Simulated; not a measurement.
# NiO2Ag2, HSE06: a self-consistent calculation at fixed positions

Program: an electronic-structure code (development build), plane waves with its own PAW datasets. The cell is strained, with displaced atoms. It was generated, and needn't be a real material.

## Input

Lengths are in Å, energies in eV and positions fractional. Keys for the starting density, mixing and convergence are left out.

```yaml
crystal:
  lattice:
    - [4.0e-06, 2.936309, 0.000872]
    - [2.54742, -1.468151, -4.6e-05]
    - [-0.850373, 1.46575, -8.09897]
  atoms:
    - { symbol: Ni, position: [0.976255, 0.947148, 0.997638], spin: 2.0 }
    - { symbol: O, position: [0.385946, 0.672219, 0.86763] }
    - { symbol: O, position: [0.574331, 0.323674, 0.138865] }
    - { symbol: Ag, position: [0.790952, 0.287515, 0.626034] }
    - { symbol: Ag, position: [0.182508, 0.728791, 0.36054] }
kpoints:
  mp_grid: { grid: [7, 7, 3], shift: [0, 0, 0] }
magnetization:
  spin_polarized: true
scf:
  occupations: { method: fermi_dirac }
hamiltonian:
  pseudopotentials: { kind: paw }
  xc: hse06
basis:
  ecutwfc: 420
```

## Result

- Free energy: -22156.8578 eV per cell, -4431.3716 eV per atom (its zero depends on the PAW datasets)
- Energy extrapolated to zero smearing: -22156.8465 eV per cell
- Valence electrons: 68
- k-points at the start of the run: 74
- Spin: collinear
- Total spin moment of the cell: about 1.2 μB

Electrons near each atom are the smooth valence density's integral over a sphere (radii in Å: Ni 1.38, O 0.95, Ag 1.40). The spheres may overlap, only waves up to 11 Å⁻¹ are summed, and the values aren't ionic charges. The spin moments are the program's own, from other spheres that don't overlap.

| Atom | Electrons | Spin moment, μB |
|---|---|---|
| Ni 1 | 18.02 | 1.18 |
| O 2 | 5.66 | -0.06 |
| O 3 | 5.63 | -0.05 |
| Ag 4 | 18.07 | 0.01 |
| Ag 5 | 18.08 | 0.00 |

Long-wave Fourier components of the smooth valence density, as the integral over the cell of the density times exp(-iG·r), in electrons:

| h k l | d, Å | Re | Im |
|---|---|---|---|
| 0 0 1 | 8.099 | 0.83 | -0.91 |
| 0 0 2 | 4.050 | 10.9 | 0.27 |
| 0 0 3 | 2.700 | 24.2 | 3.33 |
| 0 1 0 | 2.534 | 4.01 | 4.16 |
| 1 0 0 | 2.530 | 13.0 | 1.62 |
| 1 -1 1 | 2.530 | 17.6 | -0.52 |
| 0 1 -1 | 2.493 | 1.34 | 5.11 |
| 1 -1 0 | 2.490 | -10.1 | -5.16 |
| 1 0 1 | 2.490 | -8.78 | -0.63 |
| 0 1 1 | 2.349 | 21.3 | 3.89 |
| 1 0 -1 | 2.347 | 14.3 | 0.95 |
| 1 -1 2 | 2.346 | 9.49 | -1.21 |
| 0 1 -2 | 2.256 | 36.7 | 1.11 |
| 1 -1 -1 | 2.254 | 31.0 | -0.20 |

This state isn't known to be the ground state.
